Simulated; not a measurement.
# Li4Mn2Si2O8, PBE +U: a self-consistent calculation at fixed positions

Program: an electronic-structure code (development build), plane waves with its own PAW datasets. The cell is a slab in vacuum. It was generated, and needn't be a real material.

## Input

Lengths are in Å, energies in eV and positions fractional. Keys for the starting density, mixing and convergence are left out.

```yaml
crystal:
  lattice:
    - [5.198445, 0.0, 0.0]
    - [0.084563, 5.185206, 0.0]
    - [0.0, 0.0, 21.745775]
  atoms:
    - { symbol: Li, position: [0.830805, 0.959641, 0.181547] }
    - { symbol: Li, position: [0.169752, 0.464716, 0.180791] }
    - { symbol: Li, position: [0.862203, 0.007886, 0.041331] }
    - { symbol: Li, position: [0.167228, 0.481395, 0.047047] }
    - { symbol: Mn, position: [0.324725, 0.990913, 0.11331], spin: 4.5 }
    - { symbol: Mn, position: [0.64579, 0.484522, 0.253559], spin: 4.5 }
    - { symbol: Si, position: [0.310303, 0.949306, 0.248605] }
    - { symbol: Si, position: [0.669142, 0.493466, 0.107166] }
    - { symbol: O, position: [0.675367, 0.132503, 0.121123] }
    - { symbol: O, position: [0.305294, 0.645743, 0.251164] }
    - { symbol: O, position: [0.398757, 0.567323, 0.107819] }
    - { symbol: O, position: [0.643265, 0.04672, 0.24414] }
    - { symbol: O, position: [0.166962, 0.075072, 0.190156] }
    - { symbol: O, position: [0.816206, 0.604173, 0.171882] }
    - { symbol: O, position: [0.208712, 0.117766, 0.031423] }
    - { symbol: O, position: [0.813437, 0.598868, 0.050415] }
kpoints:
  mp_grid: { grid: [4, 4, 1], shift: [0.5, 0.0, 0.0] }
magnetization:
  spin_polarized: true
scf:
  occupations: { method: fermi_dirac }
hamiltonian:
  pseudopotentials: { kind: paw }
  xc: pbe
  hubbard:
    sites: [{ species: Mn, l: d, u_eff: 1.23 }]
    projectors: all-electron-ortho-atomic
basis:
  ecutwfc: 420
```

## Result

- Free energy: -14434.3692 eV per cell, -902.1481 eV per atom (its zero depends on the PAW datasets)
- Energy extrapolated to zero smearing: -14434.3169 eV per cell
- Valence electrons: 98
- k-points at the start of the run: 8
- Spin: collinear
- Total spin moment of the cell: about 8.3 μB

Electrons near each atom are the smooth valence density's integral over a sphere (radii in Å: Li 1.40, Mn 1.40, Si 1.40, O 0.95). The spheres may overlap, only waves up to 11 Å⁻¹ are summed, and the values aren't ionic charges. The spin moments are the program's own, from other spheres that don't overlap.

| Atom | Electrons | Spin moment, μB |
|---|---|---|
| Li 1 | 4.98 | 0.00 |
| Li 2 | 3.49 | 0.00 |
| Li 3 | 3.04 | 0.00 |
| Li 4 | 3.64 | 0.00 |
| Mn 5 | 14.53 | 3.40 |
| Mn 6 | 14.03 | 3.86 |
| Si 7 | 5.85 | -0.05 |
| Si 8 | 7.55 | 0.00 |
| O 9 | 5.71 | -0.01 |
| O 10 | 5.87 | 0.00 |
| O 11 | 5.99 | 0.03 |
| O 12 | 5.66 | -0.04 |
| O 13 | 5.89 | -0.01 |
| O 14 | 5.81 | 0.05 |
| O 15 | 5.53 | -0.11 |
| O 16 | 5.84 | 0.00 |

Long-wave Fourier components of the smooth valence density, as its integral over the cell times exp(-iG·r), in electrons:

| h k l | d, Å | Re | Im |
|---|---|---|---|
| 0 0 1 | 21.746 | 47.9 | -71.5 |
| 0 0 2 | 10.873 | -21.5 | -51.2 |
| 0 0 3 | 7.249 | -19.1 | -3.00 |
| 0 0 4 | 5.436 | 6.52 | -6.29 |
| 1 0 0 | 5.198 | -14.3 | -0.88 |
| 0 1 0 | 5.185 | 0.77 | 1.13 |
| 1 0 1 | 5.055 | 1.28 | 8.61 |
| 1 0 -1 | 5.055 | -4.12 | -20.6 |
| 0 1 1 | 5.044 | 8.60 | 1.06 |
| 0 1 -1 | 5.044 | 4.28 | -3.14 |
| 1 0 2 | 4.689 | 6.33 | -4.34 |
| 1 0 -2 | 4.689 | 17.8 | -13.7 |
| 0 1 2 | 4.680 | 7.90 | -11.4 |
| 0 1 -2 | 4.680 | 7.72 | 5.26 |

This state isn't known to be the ground state.
